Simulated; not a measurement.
# P4Pb2, r2SCAN: a self-consistent calculation at fixed positions

Program: an electronic-structure code (development build), plane waves with its own PAW datasets. The cell is a known structure type with other elements put in, at an estimated volume. It was generated, and needn't be a real material.

## Input

Lengths are in Å, energies in eV and positions fractional. Keys for the starting density, mixing and convergence are left out.

```yaml
crystal:
  lattice:
    - [3.986949, 0.0, 0.0]
    - [0.0, 3.986949, 0.0]
    - [0.0, 0.0, 8.16581]
  atoms:
    - { symbol: P, position: [0.0, 0.5, 0.33] }
    - { symbol: P, position: [0.5, 0.0, 0.67] }
    - { symbol: P, position: [0.0, 0.0, 0.0] }
    - { symbol: P, position: [0.5, 0.5, 0.0] }
    - { symbol: Pb, position: [0.0, 0.5, 0.735] }
    - { symbol: Pb, position: [0.5, 0.0, 0.265] }
kpoints:
  mp_grid: { grid: [5, 5, 3], shift: [0.0, 0.0, 0.0] }
magnetization:
  spin_polarized: false
scf:
  occupations: { method: cold, width: 0.279 }
  lower_state_search: "off"
hamiltonian:
  pseudopotentials: { kind: paw }
  xc: r2scan
basis:
  ecutwfc: 500
```

## Result

- Free energy: -26873.5036 eV per cell, -4478.9173 eV per atom (its zero depends on the PAW datasets)
- Energy extrapolated to zero smearing: -26873.4896 eV per cell
- Valence electrons: 48
- k-points at the start of the run: 12
- Spin: not polarised

Electrons near each atom are the smooth valence density's integral over a sphere (radii in Å: P 1.39, Pb 1.40). The spheres may overlap, only waves up to 11 Å⁻¹ are summed, and the values aren't ionic charges.

| Atom | Electrons |
|---|---|
| P 1 | 4.17 |
| P 2 | 4.17 |
| P 3 | 4.18 |
| P 4 | 4.18 |
| Pb 5 | 12.00 |
| Pb 6 | 12.00 |

Long-wave Fourier components of the smooth valence density, as its integral over the cell times exp(-iG·r), in electrons:

| h k l | d, Å | Re | Im |
|---|---|---|---|
| 0 0 1 | 8.166 | 2.07 | 0.00 |
| 0 0 2 | 4.083 | -16.4 | 0.00 |
| 0 1 1 | 3.583 | 0.00 | -13.2 |
| 0 1 -1 | 3.583 | 0.00 | 13.2 |
| 1 0 1 | 3.583 | 0.00 | 13.2 |
| 1 0 -1 | 3.583 | 0.00 | -13.2 |
| 0 1 2 | 2.853 | 0.00 | 0.08 |
| 0 1 -2 | 2.853 | 0.00 | -0.08 |
| 1 0 2 | 2.853 | 0.00 | -0.08 |
| 1 0 -2 | 2.853 | 0.00 | 0.08 |
| 1 1 0 | 2.819 | -13.9 | 0.00 |
| 1 -1 0 | 2.819 | -13.9 | 0.00 |
| 0 0 3 | 2.722 | 9.11 | 0.00 |
| 1 1 1 | 2.665 | 4.89 | 0.00 |

This state isn't known to be the ground state.
